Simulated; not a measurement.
# Ga4Li4S8, PBE: a self-consistent calculation at fixed positions

Program: an electronic-structure code (development build), plane waves with its own PAW datasets. The cell is strained, with displaced atoms. It was generated, and needn't be a real material.

## Input

Lengths are in Å, energies in eV and positions fractional. Keys for the starting density, mixing and convergence are left out.

```yaml
crystal:
  lattice:
    - [6.444929, -0.01498, 0.011044]
    - [-0.018084, 7.864242, -0.026956]
    - [0.010542, -0.021315, 6.255616]
  atoms:
    - { symbol: Ga, position: [0.064694, 0.889083, 0.619681] }
    - { symbol: Ga, position: [0.933441, 0.129882, 0.109326] }
    - { symbol: Ga, position: [0.447928, 0.366975, 0.129216] }
    - { symbol: Ga, position: [0.56954, 0.618315, 0.636243] }
    - { symbol: Li, position: [0.430705, 0.858558, 0.087998] }
    - { symbol: Li, position: [0.608736, 0.127881, 0.612272] }
    - { symbol: Li, position: [0.081845, 0.400471, 0.57636] }
    - { symbol: Li, position: [0.87775, 0.611692, 0.126299] }
    - { symbol: S, position: [0.057656, 0.881819, 0.017682] }
    - { symbol: S, position: [0.94978, 0.121327, 0.472793] }
    - { symbol: S, position: [0.433156, 0.389394, 0.499672] }
    - { symbol: S, position: [0.540031, 0.62636, 0.00919] }
    - { symbol: S, position: [0.90959, 0.612765, 0.509068] }
    - { symbol: S, position: [0.107558, 0.349353, 0.987007] }
    - { symbol: S, position: [0.545271, 0.125331, 0.998475] }
    - { symbol: S, position: [0.394588, 0.878142, 0.518082] }
kpoints:
  mp_grid: { grid: [3, 3, 3], shift: [0.5, 0.5, 0.0] }
magnetization:
  spin_polarized: false
scf:
  occupations: { method: fermi_dirac }
  lower_state_search: "off"
hamiltonian:
  pseudopotentials: { kind: paw }
  xc: pbe
basis:
  ecutwfc: 420
```

## Result

- Free energy: -23181.7939 eV per cell, -1448.8621 eV per atom (its zero depends on the PAW datasets)
- Energy extrapolated to zero smearing: -23181.7939 eV per cell
- Valence electrons: 112
- k-points at the start of the run: 14
- Spin: not polarised

Electrons near each atom are the smooth valence density's integral over a sphere (radii in Å: Ga 1.40, Li 1.40, S 1.32). The spheres may overlap, only waves up to 11 Å⁻¹ are summed, and the values aren't ionic charges.

| Atom | Electrons |
|---|---|
| Ga 1 | 12.21 |
| Ga 2 | 12.35 |
| Ga 3 | 12.37 |
| Ga 4 | 12.24 |
| Li 5 | 3.26 |
| Li 6 | 2.87 |
| Li 7 | 3.25 |
| Li 8 | 2.85 |
| S 9 | 5.40 |
| S 10 | 5.49 |
| S 11 | 5.48 |
| S 12 | 5.49 |
| S 13 | 5.41 |
| S 14 | 5.42 |
| S 15 | 5.41 |
| S 16 | 5.38 |

Long-wave Fourier components of the smooth valence density, as the integral over the cell of the density times exp(-iG·r), in electrons:

| h k l | d, Å | Re | Im |
|---|---|---|---|
| 0 1 0 | 7.864 | 0.30 | -2.15 |
| 1 0 0 | 6.445 | -1.05 | -0.88 |
| 0 0 1 | 6.255 | 0.70 | 0.19 |
| 1 -1 0 | 4.996 | 25.8 | -1.44 |
| 1 1 0 | 4.973 | 24.6 | -2.76 |
| 0 1 -1 | 4.912 | 19.3 | -17.5 |
| 0 1 1 | 4.879 | -16.2 | -17.2 |
| 1 0 1 | 4.496 | -2.04 | -0.43 |
| 1 0 -1 | 4.481 | -2.90 | 0.72 |
| 0 2 0 | 3.932 | 2.12 | -0.58 |
| 1 -1 1 | 3.917 | 5.79 | 7.91 |
| 1 1 -1 | 3.896 | -7.46 | 6.23 |
| 1 -1 -1 | 3.891 | -3.98 | 7.81 |
| 1 1 1 | 3.890 | 6.76 | 5.67 |

This state isn't known to be the ground state.
